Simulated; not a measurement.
# K2RuCl5Br, r2SCAN with spin-orbit coupling: a self-consistent calculation at fixed positions

Program: an electronic-structure code (development build), plane waves with its own PAW datasets. The cell is a crystal's, with a point defect. It was generated, and needn't be a real material.

## Input

Lengths are in Å, energies in eV and positions fractional. Keys for the starting density, mixing and convergence are left out.

```yaml
crystal:
  lattice:
    - [0.074127, 4.856012, 4.878609]
    - [5.050746, -0.156193, 5.108929]
    - [4.906521, 4.942107, -0.011968]
  atoms:
    - { symbol: K, position: [0.235773, 0.260811, 0.234212] }
    - { symbol: K, position: [0.757585, 0.748226, 0.745841] }
    - { symbol: Ru, position: [0.997737, 0.001416, 0.002437] }
    - { symbol: Cl, position: [0.754194, 0.263994, 0.227709] }
    - { symbol: Cl, position: [0.228746, 0.777769, 0.248622] }
    - { symbol: Cl, position: [0.231006, 0.753787, 0.781784] }
    - { symbol: Cl, position: [0.742103, 0.252931, 0.754165] }
    - { symbol: Br, position: [0.236957, 0.220567, 0.780791] }
    - { symbol: Cl, position: [0.793486, 0.737268, 0.223651] }
kpoints:
  mp_grid: { grid: [3, 3, 3], shift: [0.0, 0.0, 0.5] }
magnetization:
  noncollinear: true
  spin_orbit: true
scf:
  occupations: { method: fermi_dirac }
hamiltonian:
  pseudopotentials: { kind: paw_fr }
  xc: r2scan
basis:
  ecutwfc: 500
```

## Result

- Free energy: -17185.2175 eV per cell, -1909.4686 eV per atom (its zero depends on the PAW datasets)
- Energy extrapolated to zero smearing: -17185.0755 eV per cell
- Valence electrons: 76
- k-points at the start of the run: 14
- Spin: spinor wavefunctions, with every site's spin moment under 0.01 μB

Electrons near each atom are the smooth valence density's integral over a sphere (radii in Å: K 1.40, Ru 1.40, Cl 1.28, Br 1.40). The spheres may overlap, only waves up to 11 Å⁻¹ are summed, and the values aren't ionic charges.

| Atom | Electrons |
|---|---|
| K 1 | 7.79 |
| K 2 | 7.79 |
| Ru 3 | 15.10 |
| Cl 4 | 6.20 |
| Cl 5 | 6.21 |
| Cl 6 | 6.24 |
| Cl 7 | 6.18 |
| Br 8 | 6.22 |
| Cl 9 | 6.23 |

Long-wave Fourier components of the smooth valence density, as its integral over the cell times exp(-iG·r), in electrons:

| h k l | d, Å | Re | Im |
|---|---|---|---|
| 0 1 0 | 5.945 | 14.2 | 0.22 |
| 0 0 1 | 5.720 | 18.3 | -0.63 |
| 1 1 1 | 5.703 | 13.7 | 0.17 |
| 1 0 0 | 5.591 | 17.8 | 0.51 |
| 1 1 0 | 4.992 | 10.7 | -0.30 |
| 1 0 1 | 4.973 | 9.66 | -3.06 |
| 0 1 1 | 4.938 | 9.48 | 0.28 |
| 0 1 -1 | 3.611 | 14.4 | -1.52 |
| 1 2 1 | 3.589 | 14.3 | -1.23 |
| 1 -1 0 | 3.526 | 12.9 | -3.51 |
| 1 1 2 | 3.482 | 12.9 | 1.96 |
| 2 1 1 | 3.441 | 14.1 | 0.94 |
| 1 0 -1 | 3.437 | 14.8 | 0.81 |
| 1 2 0 | 3.088 | 7.96 | -1.05 |

A later search on this cell and these settings reached a state 49 meV per atom lower, so the state above isn't the ground state.
